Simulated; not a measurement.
# HfNi, a composed functional: a self-consistent calculation at fixed positions

Program: an electronic-structure code (development build), plane waves with its own PAW datasets. The cell is a crystal's, with a point defect. It was generated, and needn't be a real material.

## Input

Lengths are in Å, energies in eV and positions fractional. Keys for the starting density, mixing and convergence are left out.

```yaml
crystal:
  lattice:
    - [3.159632, 0.004443, 0.0057]
    - [0.004443, 3.131044, -0.009346]
    - [0.0057, -0.009346, 3.139193]
  atoms:
    - { symbol: Hf, position: [0.509125, 0.510532, 0.492762] }
    - { symbol: Ni, position: [0.995483, 0.006055, 0.027043] }
kpoints:
  mp_grid: { grid: [6, 6, 6], shift: [0.0, 0.5, 0.0] }
magnetization:
  spin_polarized: false
scf:
  occupations: { method: fermi_dirac }
  lower_state_search: "off"
hamiltonian:
  pseudopotentials: { kind: paw }
  xc: { exchange: rpw86, correlation: pbe }
basis:
  ecutwfc: 420
```

## Result

- Free energy: -21660.4988 eV per cell, -10830.2494 eV per atom (its zero depends on the PAW datasets)
- Energy extrapolated to zero smearing: -21660.4630 eV per cell
- Valence electrons: 44
- k-points at the start of the run: 108
- Spin: not polarised

Electrons near each atom are the smooth valence density's integral over a sphere (radii in Å: Hf 1.40, Ni 1.38). The spheres may overlap, only waves up to 11 Å⁻¹ are summed, and the values aren't ionic charges.

| Atom | Electrons |
|---|---|
| Hf 1 | 24.11 |
| Ni 2 | 17.97 |

Long-wave Fourier components of the smooth valence density, as its integral over the cell times exp(-iG·r), in electrons:

| h k l | d, Å | Re | Im |
|---|---|---|---|
| 1 0 0 | 3.160 | -3.94 | 1.43 |
| 0 0 1 | 3.139 | -4.12 | -3.19 |
| 0 1 0 | 3.131 | -3.90 | 0.65 |
| 1 0 1 | 2.231 | 24.9 | -1.77 |
| 1 1 0 | 2.227 | 24.9 | -1.78 |
| 0 1 -1 | 2.224 | 24.7 | -0.01 |
| 1 0 -1 | 2.223 | 24.6 | 0.85 |
| 1 -1 0 | 2.221 | 24.9 | 0.88 |
| 0 1 1 | 2.210 | 24.6 | -2.62 |
| 1 -1 1 | 1.819 | -1.28 | -1.57 |
| 1 1 -1 | 1.818 | -1.22 | 3.33 |
| 1 1 1 | 1.815 | -1.36 | -0.86 |
| 1 -1 -1 | 1.807 | -1.47 | 2.61 |
| 2 0 0 | 1.580 | 16.8 | -0.51 |

This state isn't known to be the ground state.
